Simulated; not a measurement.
# CoF6Pt, PBE +U: a self-consistent calculation at fixed positions

Program: an electronic-structure code (development build), plane waves with its own PAW datasets. The cell is a known structure type with other elements put in, then strained and with its atoms displaced. It was generated, and needn't be a real material.

## Input

Lengths are in Å, energies in eV and positions fractional. Keys for the starting density, mixing and convergence are left out.

```yaml
crystal:
  lattice:
    - [4.849248, 0.005719, -0.045421]
    - [-2.419671, 4.274688, 0.021483]
    - [-2.464985, 1.421678, 4.602164]
  atoms:
    - { symbol: Co, position: [0.502485, 0.518454, 0.494406] }
    - { symbol: F, position: [0.252174, 0.127178, 0.754353] }
    - { symbol: F, position: [0.885104, 0.367815, 0.758632] }
    - { symbol: F, position: [0.632006, 0.760599, 0.758427] }
    - { symbol: F, position: [0.76199, 0.888255, 0.246979] }
    - { symbol: F, position: [0.119659, 0.631609, 0.247283] }
    - { symbol: F, position: [0.36934, 0.238225, 0.246808] }
    - { symbol: Pt, position: [0.007911, 0.003885, 0.017277] }
kpoints:
  mp_grid: { grid: [5, 5, 4], shift: [0.0, 0.0, 0.5] }
magnetization:
  spin_polarized: true
scf:
  occupations: { method: fermi_dirac }
hamiltonian:
  pseudopotentials: { kind: paw }
  xc: pbe
  hubbard:
    projectors: all-electron-ortho-atomic
    sites: [{ species: Co, l: d, u: 5.6, j: 0.65 }]
basis:
  ecutwfc: 420
```

## Result

- Free energy: -22493.0896 eV per cell, -2811.6362 eV per atom (its zero depends on the PAW datasets)
- Energy extrapolated to zero smearing: -22493.0896 eV per cell
- Valence electrons: 77
- k-points at the start of the run: 50
- Spin: collinear
- Total spin moment of the cell: about 3.0 μB

Electrons near each atom are the smooth valence density's integral over a sphere (radii in Å: Co 1.39, F 0.96, Pt 1.40). The spheres may overlap, only waves up to 11 Å⁻¹ are summed, and the values aren't ionic charges. The spin moments are the program's own, from other spheres that don't overlap.

| Atom | Electrons | Spin moment, μB |
|---|---|---|
| Co 1 | 16.83 | 2.54 |
| F 2 | 6.74 | 0.03 |
| F 3 | 6.80 | 0.02 |
| F 4 | 6.77 | 0.02 |
| F 5 | 6.83 | 0.02 |
| F 6 | 6.82 | 0.03 |
| F 7 | 6.84 | 0.02 |
| Pt 8 | 18.29 | 0.03 |

Eigenvalues of the Hubbard occupation matrices (spin up; spin down):

- Co 1 3d: 0.98 0.99 1.00 1.00 1.00; 0.04 0.08 0.09 0.99 0.99

Long-wave Fourier components of the smooth valence density, as the integral over the cell of the density times exp(-iG·r), in electrons:

| h k l | d, Å | Re | Im |
|---|---|---|---|
| 0 0 1 | 4.579 | 0.60 | -1.94 |
| 0 1 0 | 4.085 | 0.80 | 0.84 |
| 1 -1 -1 | 4.047 | 0.54 | 0.16 |
| 1 0 0 | 4.018 | 0.23 | -0.55 |
| 0 1 1 | 3.630 | 30.3 | -3.11 |
| 1 0 -1 | 3.624 | 30.3 | 0.66 |
| 1 -1 0 | 3.567 | 29.9 | 1.19 |
| 1 -1 -2 | 2.683 | 17.3 | 2.13 |
| 0 1 -1 | 2.679 | 16.7 | -0.61 |
| 1 0 1 | 2.643 | 16.7 | -1.36 |
| 1 1 0 | 2.461 | 5.81 | -1.50 |
| 1 -2 -1 | 2.456 | 6.14 | 2.91 |
| 2 -1 -1 | 2.424 | 6.23 | 1.16 |
| 1 0 -2 | 2.320 | -3.12 | 2.36 |

This state isn't known to be the ground state.
